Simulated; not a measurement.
# Ba2CaVO6, a composed functional: a self-consistent calculation at fixed positions

Program: an electronic-structure code (development build), plane waves with its own PAW datasets. The cell is a known structure type with other elements put in, then strained and with its atoms displaced. It was generated, and needn't be a real material.

## Input

Lengths are in Å, energies in eV and positions fractional. Keys for the starting density, mixing and convergence are left out.

```yaml
crystal:
  lattice:
    - [-0.046833, 4.104403, 4.165108]
    - [4.227004, -0.102909, 4.221184]
    - [4.151389, 4.084863, -0.027294]
  atoms:
    - { symbol: Ba, position: [0.252981, 0.253286, 0.250171] }
    - { symbol: Ba, position: [0.757054, 0.748859, 0.72724] }
    - { symbol: Ca, position: [0.991223, 0.993508, 0.007096] }
    - { symbol: V, position: [0.506386, 0.493416, 0.493792] }
    - { symbol: O, position: [0.748585, 0.273126, 0.263544] }
    - { symbol: O, position: [0.277502, 0.738111, 0.254899] }
    - { symbol: O, position: [0.277046, 0.722279, 0.73188] }
    - { symbol: O, position: [0.731292, 0.257665, 0.735927] }
    - { symbol: O, position: [0.261887, 0.264684, 0.736415] }
    - { symbol: O, position: [0.733072, 0.732928, 0.26578] }
kpoints:
  mp_grid: { grid: [4, 4, 4], shift: [0.5, 0.5, 0.5] }
magnetization:
  spin_polarized: false
scf:
  occupations: { method: fermi_dirac }
  lower_state_search: "off"
hamiltonian:
  pseudopotentials: { kind: paw }
  xc: { exchange: r2scan, correlation: pbe }
basis:
  ecutwfc: 500
```

## Result

- Free energy: -20089.9808 eV per cell, -2008.9981 eV per atom (its zero depends on the PAW datasets)
- Energy extrapolated to zero smearing: -20089.8751 eV per cell
- Valence electrons: 79
- k-points at the start of the run: 32
- Spin: not polarised

Electrons near each atom are the smooth valence density's integral over a sphere (radii in Å: Ba 1.40, Ca 1.40, V 1.40, O 0.95). The spheres may overlap, only waves up to 11 Å⁻¹ are summed, and the values aren't ionic charges.

| Atom | Electrons |
|---|---|
| Ba 1 | 7.34 |
| Ba 2 | 7.34 |
| Ca 3 | 8.88 |
| V 4 | 13.09 |
| O 5 | 5.68 |
| O 6 | 5.66 |
| O 7 | 5.64 |
| O 8 | 5.66 |
| O 9 | 5.63 |
| O 10 | 5.67 |

Long-wave Fourier components of the smooth valence density, as its integral over the cell times exp(-iG·r), in electrons:

| h k l | d, Å | Re | Im |
|---|---|---|---|
| 0 1 0 | 4.927 | -6.47 | -0.15 |
| 1 0 0 | 4.840 | -6.15 | 0.94 |
| 0 0 1 | 4.809 | -6.38 | -0.83 |
| 1 1 1 | 4.767 | -6.32 | 0.06 |
| 0 1 1 | 4.211 | 17.0 | 0.21 |
| 1 1 0 | 4.206 | 16.6 | 0.01 |
| 1 0 1 | 4.144 | 16.8 | -0.98 |
| 1 -1 0 | 2.998 | 12.0 | 0.53 |
| 1 2 1 | 2.986 | 11.9 | 1.72 |
| 0 1 -1 | 2.982 | 11.5 | -0.01 |
| 1 0 -1 | 2.966 | 11.5 | -0.63 |
| 2 1 1 | 2.923 | 11.4 | -0.76 |
| 1 1 2 | 2.912 | 11.4 | 1.36 |
| 0 2 1 | 2.565 | 0.26 | -0.54 |

This state isn't known to be the ground state.
